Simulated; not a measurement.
# Cu4Se4Na4, PBE: a self-consistent calculation at fixed positions

Program: an electronic-structure code (development build), plane waves with its own PAW datasets. The cell is a crystal's, with a point defect. It was generated, and needn't be a real material.

## Input

Lengths are in Å, energies in eV and positions fractional. Keys for the starting density, mixing and convergence are left out.

```yaml
crystal:
  lattice:
    - [4.098283, 0.041647, -6.767246]
    - [0.088535, 4.081711, 0.028188]
    - [4.065435, 0.135424, 6.747499]
  atoms:
    - { symbol: Cu, position: [0.259238, 0.243517, 0.988848] }
    - { symbol: Se, position: [0.766528, 0.252941, 0.492387] }
    - { symbol: Se, position: [0.241251, 0.747006, 0.511425] }
    - { symbol: Se, position: [0.734062, 0.753085, 0.013272] }
    - { symbol: Na, position: [0.054656, 0.246131, 0.20686] }
    - { symbol: Na, position: [0.555968, 0.24983, 0.708981] }
    - { symbol: Na, position: [0.445301, 0.753502, 0.292493] }
    - { symbol: Na, position: [0.947492, 0.75028, 0.798944] }
    - { symbol: Se, position: [0.127945, 0.243488, 0.627329] }
    - { symbol: Cu, position: [0.624289, 0.23639, 0.123421] }
    - { symbol: Cu, position: [0.368157, 0.74102, 0.873597] }
    - { symbol: Cu, position: [0.880639, 0.749178, 0.377204] }
kpoints:
  mp_grid: { grid: [3, 5, 3], shift: [0.5, 0.5, 0.5] }
magnetization:
  spin_polarized: false
scf:
  occupations: { method: fermi_dirac }
  lower_state_search: "off"
hamiltonian:
  pseudopotentials: { kind: paw }
  xc: pbe
basis:
  ecutwfc: 420
```

## Result

- Free energy: -54324.2886 eV per cell, -4527.0240 eV per atom (its zero depends on the PAW datasets)
- Energy extrapolated to zero smearing: -54324.2082 eV per cell
- Valence electrons: 176
- k-points at the start of the run: 23
- Spin: not polarised

Electrons near each atom are the smooth valence density's integral over a sphere (radii in Å: Cu 1.40, Se 1.40, Na 1.40). The spheres may overlap, only waves up to 11 Å⁻¹ are summed, and the values aren't ionic charges.

| Atom | Electrons |
|---|---|
| Cu 1 | 18.46 |
| Se 2 | 15.14 |
| Se 3 | 15.19 |
| Se 4 | 15.15 |
| Na 5 | 8.35 |
| Na 6 | 8.34 |
| Na 7 | 8.36 |
| Na 8 | 8.35 |
| Se 9 | 15.10 |
| Cu 10 | 18.47 |
| Cu 11 | 18.46 |
| Cu 12 | 18.51 |

Long-wave Fourier components of the smooth valence density, as the integral over the cell of the density times exp(-iG·r), in electrons:

| h k l | d, Å | Re | Im |
|---|---|---|---|
| 1 0 0 | 7.000 | -1.74 | -2.41 |
| 0 0 1 | 6.968 | 6.01 | -1.49 |
| 1 0 -1 | 6.757 | -58.2 | -3.33 |
| 1 0 1 | 4.079 | -2.31 | -6.95 |
| 0 1 0 | 4.079 | 1.71 | 0.11 |
| 2 0 -1 | 3.952 | -2.20 | -2.17 |
| 1 0 -2 | 3.934 | -4.25 | -6.49 |
| 0 1 1 | 3.590 | -0.40 | -7.77 |
| 1 1 0 | 3.571 | -0.38 | 3.55 |
| 1 -1 -1 | 3.514 | 26.7 | 3.07 |
| 2 0 0 | 3.500 | -29.3 | 3.97 |
| 0 0 2 | 3.484 | 26.9 | 3.87 |
| 1 -1 0 | 3.479 | 0.09 | -2.18 |
| 1 1 -1 | 3.470 | -28.0 | -3.77 |

This state isn't known to be the ground state.
